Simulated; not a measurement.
# Y2C2I2, PBE: a self-consistent calculation at fixed positions

Program: an electronic-structure code (development build), plane waves with its own PAW datasets. The cell is strained, with displaced atoms. It was generated, and needn't be a real material.

## Input

Lengths are in Å, energies in eV and positions fractional. Keys for the starting density, mixing and convergence are left out.

```yaml
crystal:
  lattice:
    - [0.062325, 3.922487, -0.049094]
    - [3.602136, -1.903417, 0.015597]
    - [0.574222, 0.140769, -10.448906]
  atoms:
    - { symbol: "Y", position: [0.200677, 0.304422, 0.863456] }
    - { symbol: "Y", position: [0.884434, 0.74577, 0.141812] }
    - { symbol: C, position: [0.444594, 0.833519, 0.982689] }
    - { symbol: C, position: [0.56383, 0.140139, 0.027425] }
    - { symbol: I, position: [0.230802, 0.348516, 0.336613] }
    - { symbol: I, position: [0.834584, 0.705662, 0.662369] }
kpoints:
  mp_grid: { grid: [5, 5, 2], shift: [0.5, 0.0, 0.0] }
magnetization:
  spin_polarized: false
scf:
  occupations: { method: fermi_dirac, width: 0.0114 }
  lower_state_search: "off"
hamiltonian:
  pseudopotentials: { kind: paw }
  xc: pbe
basis:
  ecutwfc: 420
```

## Result

- Free energy: -23229.6130 eV per cell, -3871.6022 eV per atom (its zero depends on the PAW datasets)
- Energy extrapolated to zero smearing: -23229.6127 eV per cell
- Valence electrons: 64
- k-points at the start of the run: 26
- Spin: not polarised

Electrons near each atom are the smooth valence density's integral over a sphere (radii in Å: Y 1.40, C 1.06, I 1.40). The spheres may overlap, only waves up to 11 Å⁻¹ are summed, and the values aren't ionic charges.

| Atom | Electrons |
|---|---|
| Y 1 | 8.90 |
| Y 2 | 8.87 |
| C 3 | 4.41 |
| C 4 | 4.38 |
| I 5 | 15.16 |
| I 6 | 15.15 |

Long-wave Fourier components of the smooth valence density, as its integral over the cell times exp(-iG·r), in electrons:

| h k l | d, Å | Re | Im |
|---|---|---|---|
| 0 0 1 | 10.445 | 3.79 | -0.51 |
| 0 0 2 | 5.223 | -9.15 | -0.42 |
| 0 1 0 | 3.626 | -9.32 | 2.34 |
| 1 0 0 | 3.493 | 8.46 | -3.13 |
| 0 1 1 | 3.487 | -2.41 | 0.84 |
| 0 0 3 | 3.482 | 17.2 | 0.27 |
| 1 -1 0 | 3.406 | 20.2 | -1.03 |
| 0 1 -1 | 3.367 | 15.1 | -1.95 |
| 1 0 1 | 3.363 | -14.6 | 1.32 |
| 1 0 -1 | 3.264 | 5.33 | -2.10 |
| 1 -1 -1 | 3.243 | -13.4 | 0.02 |
| 1 -1 1 | 3.233 | -0.41 | 0.60 |
| 0 1 2 | 3.061 | 32.1 | -5.36 |
| 1 0 2 | 2.973 | 17.2 | -4.68 |

This state isn't known to be the ground state.
